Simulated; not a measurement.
# Te4F2As, PBE: a self-consistent calculation at fixed positions

Program: an electronic-structure code (development build), plane waves with its own PAW datasets. The cell is a known structure type with other elements put in, then strained and with its atoms displaced. It was generated, and needn't be a real material.

## Input

Lengths are in Å, energies in eV and positions fractional. Keys for the starting density, mixing and convergence are left out.

```yaml
crystal:
  lattice:
    - [3.99319, -0.038053, -0.007114]
    - [-2.02955, 3.38748, 0.03438]
    - [-2.029298, 1.250502, 11.907178]
  atoms:
    - { symbol: Te, position: [0.301045, 0.700648, 0.866422] }
    - { symbol: Te, position: [0.706754, 0.303608, 0.131116] }
    - { symbol: F, position: [0.423177, 0.588143, 0.269744] }
    - { symbol: F, position: [0.562072, 0.41027, 0.728248] }
    - { symbol: As, position: [0.988004, 0.004644, 0.99808] }
    - { symbol: Te, position: [0.158324, 0.837102, 0.420415] }
    - { symbol: Te, position: [0.882001, 0.147283, 0.588716] }
kpoints:
  mp_grid: { grid: [5, 5, 2], shift: [0.0, 0.5, 0.5] }
magnetization:
  spin_polarized: false
scf:
  occupations: { method: fermi_dirac }
  lower_state_search: "off"
hamiltonian:
  pseudopotentials: { kind: paw }
  xc: pbe
basis:
  ecutwfc: 420
```

## Result

- Free energy: -34389.5290 eV per cell, -4912.7899 eV per atom (its zero depends on the PAW datasets)
- Energy extrapolated to zero smearing: -34389.4461 eV per cell
- Valence electrons: 93
- k-points at the start of the run: 25
- Spin: not polarised

Electrons near each atom are the smooth valence density's integral over a sphere (radii in Å: Te 1.40, F 0.96, As 1.40). The spheres may overlap, only waves up to 11 Å⁻¹ are summed, and the values aren't ionic charges.

| Atom | Electrons |
|---|---|
| Te 1 | 14.04 |
| Te 2 | 14.01 |
| F 3 | 6.59 |
| F 4 | 6.59 |
| As 5 | 14.06 |
| Te 6 | 13.84 |
| Te 7 | 13.83 |

Long-wave Fourier components of the smooth valence density, as its integral over the cell times exp(-iG·r), in electrons:

| h k l | d, Å | Re | Im |
|---|---|---|---|
| 0 0 1 | 11.892 | 6.98 | 1.07 |
| 0 0 2 | 5.946 | 11.2 | -0.63 |
| 0 0 3 | 3.964 | -1.65 | 0.07 |
| 1 -1 -1 | 3.452 | 12.5 | -1.48 |
| 1 -1 0 | 3.393 | -5.21 | 2.53 |
| 1 0 0 | 3.393 | 7.33 | -1.21 |
| 0 1 0 | 3.347 | 5.76 | 0.30 |
| 1 0 -1 | 3.341 | -5.10 | 1.84 |
| 0 1 1 | 3.320 | -2.06 | -0.02 |
| 1 -1 -2 | 3.242 | 0.89 | 2.63 |
| 1 0 1 | 3.188 | -1.21 | 3.40 |
| 0 1 -1 | 3.132 | -2.26 | -1.97 |
| 1 -1 1 | 3.101 | -4.88 | 2.61 |
| 0 1 2 | 3.067 | -8.12 | 0.11 |

This state isn't known to be the ground state.
